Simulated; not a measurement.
# O6Bi6Te, r2SCAN: a self-consistent calculation at fixed positions

Program: an electronic-structure code (development build), plane waves with its own PAW datasets. The cell is a known structure type with other elements put in, at an estimated volume, with no exact symmetry. It was generated, and needn't be a real material.

## Input

Lengths are in Å, energies in eV and positions fractional. Keys for the starting density, mixing and convergence are left out.

```yaml
crystal:
  lattice:
    - [4.96335236, 2.81498311, 3.28305556]
    - [-4.98485175, 2.83024976, 3.30253697]
    - [0.00247152, -5.55410148, 3.21200199]
  atoms:
    - { symbol: O, position: [0.300732, 0.953333, 0.129714] }
    - { symbol: O, position: [0.112498, 0.293325, 0.949917] }
    - { symbol: O, position: [0.941071, 0.13602, 0.283015] }
    - { symbol: O, position: [0.729387, 0.030072, 0.898792] }
    - { symbol: O, position: [0.86034, 0.71445, 0.061157] }
    - { symbol: O, position: [0.037068, 0.898493, 0.717158] }
    - { symbol: Bi, position: [0.134, 0.289461, 0.553622] }
    - { symbol: Bi, position: [0.561942, 0.152008, 0.284287] }
    - { symbol: Bi, position: [0.294218, 0.553462, 0.130614] }
    - { symbol: Bi, position: [0.826076, 0.732995, 0.45292] }
    - { symbol: Bi, position: [0.431973, 0.863979, 0.735204] }
    - { symbol: Bi, position: [0.738347, 0.434357, 0.859801] }
    - { symbol: Te, position: [0.005427, 0.020448, 0.996336] }
kpoints:
  mp_grid: { grid: [3, 3, 3], shift: [0.5, 0.0, 0.0] }
magnetization:
  spin_polarized: false
scf:
  occupations: { method: fermi_dirac }
  lower_state_search: "off"
hamiltonian:
  pseudopotentials: { kind: paw }
  xc: r2scan
basis:
  ecutwfc: 500
```

## Result

- Free energy: -84862.5585 eV per cell, -6527.8891 eV per atom (its zero depends on the PAW datasets)
- Energy extrapolated to zero smearing: -84862.4807 eV per cell
- Valence electrons: 142
- k-points at the start of the run: 14
- Spin: not polarised

Electrons near each atom are the smooth valence density's integral over a sphere (radii in Å: O 0.95, Bi 1.40, Te 1.40). The spheres may overlap, only waves up to 11 Å⁻¹ are summed, and the values aren't ionic charges.

| Atom | Electrons |
|---|---|
| O 1 | 5.67 |
| O 2 | 5.80 |
| O 3 | 5.74 |
| O 4 | 5.81 |
| O 5 | 5.63 |
| O 6 | 5.77 |
| Bi 7 | 12.75 |
| Bi 8 | 12.75 |
| Bi 9 | 12.75 |
| Bi 10 | 12.71 |
| Bi 11 | 12.66 |
| Bi 12 | 12.72 |
| Te 13 | 14.89 |

Long-wave Fourier components of the smooth valence density, as its integral over the cell times exp(-iG·r), in electrons:

| h k l | d, Å | Re | Im |
|---|---|---|---|
| 0 1 0 | 6.490 | 17.6 | -3.32 |
| 1 0 0 | 6.458 | 16.4 | 3.03 |
| 0 0 1 | 6.307 | 19.1 | 0.39 |
| 1 -1 0 | 4.974 | 10.0 | 5.80 |
| 0 1 -1 | 4.875 | 10.0 | -1.44 |
| 1 0 -1 | 4.863 | 7.40 | -5.43 |
| 1 1 0 | 4.263 | -1.38 | -4.31 |
| 0 1 1 | 4.237 | -1.88 | 0.03 |
| 1 0 1 | 4.228 | 1.08 | 2.14 |
| 1 -1 -1 | 3.906 | -1.75 | 2.57 |
| 1 -1 1 | 3.905 | -0.80 | 0.44 |
| 1 1 -1 | 3.877 | 0.90 | -1.59 |
| 1 1 1 | 3.265 | 43.2 | -2.04 |
| 0 2 0 | 3.245 | 2.87 | 2.20 |

This state isn't known to be the ground state.
